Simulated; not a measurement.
# Cu2Bi4O8, PBE: a self-consistent calculation at fixed positions

Program: an electronic-structure code (development build), plane waves with its own PAW datasets. The cell is strained, with displaced atoms. It was generated, and needn't be a real material.

## Input

Lengths are in Å, energies in eV and positions fractional. Keys for the starting density, mixing and convergence are left out.

```yaml
crystal:
  lattice:
    - [0.177556, 0.131046, 5.919787]
    - [4.403755, -3.999399, 2.993834]
    - [4.322555, 4.095754, -2.734693]
  atoms:
    - { symbol: Cu, position: [0.245462, 0.002144, 0.046354] }
    - { symbol: Cu, position: [0.660583, 0.981398, 6.5e-05] }
    - { symbol: Bi, position: [0.398359, 0.78651, 0.512656] }
    - { symbol: Bi, position: [0.160868, 0.516708, 0.831483] }
    - { symbol: Bi, position: [0.675915, 0.153553, 0.489986] }
    - { symbol: Bi, position: [0.778413, 0.535132, 0.150678] }
    - { symbol: O, position: [0.842184, 0.911565, 0.28109] }
    - { symbol: O, position: [0.761425, 0.675159, 0.906688] }
    - { symbol: O, position: [0.481086, 0.106889, 0.700328] }
    - { symbol: O, position: [0.602195, 0.268046, 0.121027] }
    - { symbol: O, position: [0.243998, 0.098788, 0.326654] }
    - { symbol: O, position: [0.399786, 0.671902, 0.079301] }
    - { symbol: O, position: [0.058939, 0.888143, 0.681005] }
    - { symbol: O, position: [0.977024, 0.32598, 0.869031] }
kpoints:
  mp_grid: { grid: [4, 3, 3], shift: [0.5, 0.5, 0.0] }
magnetization:
  spin_polarized: false
scf:
  occupations: { method: fermi_dirac }
  lower_state_search: "off"
hamiltonian:
  pseudopotentials: { kind: paw }
  xc: pbe
basis:
  ecutwfc: 420
```

## Result

- Free energy: -67363.4761 eV per cell, -4811.6769 eV per atom (its zero depends on the PAW datasets)
- Energy extrapolated to zero smearing: -67363.4157 eV per cell
- Valence electrons: 146
- k-points at the start of the run: 18
- Spin: not polarised

Electrons near each atom are the smooth valence density's integral over a sphere (radii in Å: Cu 1.40, Bi 1.40, O 0.95). The spheres may overlap, only waves up to 11 Å⁻¹ are summed, and the values aren't ionic charges.

| Atom | Electrons |
|---|---|
| Cu 1 | 18.85 |
| Cu 2 | 19.76 |
| Bi 3 | 12.60 |
| Bi 4 | 12.75 |
| Bi 5 | 12.83 |
| Bi 6 | 13.35 |
| O 7 | 5.70 |
| O 8 | 5.80 |
| O 9 | 5.59 |
| O 10 | 5.60 |
| O 11 | 5.61 |
| O 12 | 5.84 |
| O 13 | 5.58 |
| O 14 | 5.60 |

Long-wave Fourier components of the smooth valence density, as its integral over the cell times exp(-iG·r), in electrons:

| h k l | d, Å | Re | Im |
|---|---|---|---|
| 0 0 1 | 6.042 | 32.8 | -3.49 |
| 0 1 0 | 5.918 | 30.2 | 6.60 |
| 1 1 0 | 5.029 | -10.4 | -4.70 |
| 1 0 0 | 4.901 | -14.6 | 4.99 |
| 1 0 -1 | 4.761 | -7.41 | -4.86 |
| 1 1 -1 | 4.699 | -5.72 | -1.88 |
| 0 1 1 | 4.357 | -0.49 | -4.33 |
| 0 1 -1 | 4.109 | 1.96 | 11.0 |
| 1 1 1 | 3.360 | -32.4 | -13.9 |
| 1 0 1 | 3.263 | 11.5 | 10.5 |
| 1 2 0 | 3.252 | 11.1 | 9.11 |
| 1 -1 -1 | 3.161 | 17.0 | 7.40 |
| 1 -1 0 | 3.149 | -20.7 | -4.01 |
| 1 0 -2 | 3.140 | -24.5 | -10.4 |

This state isn't known to be the ground state.
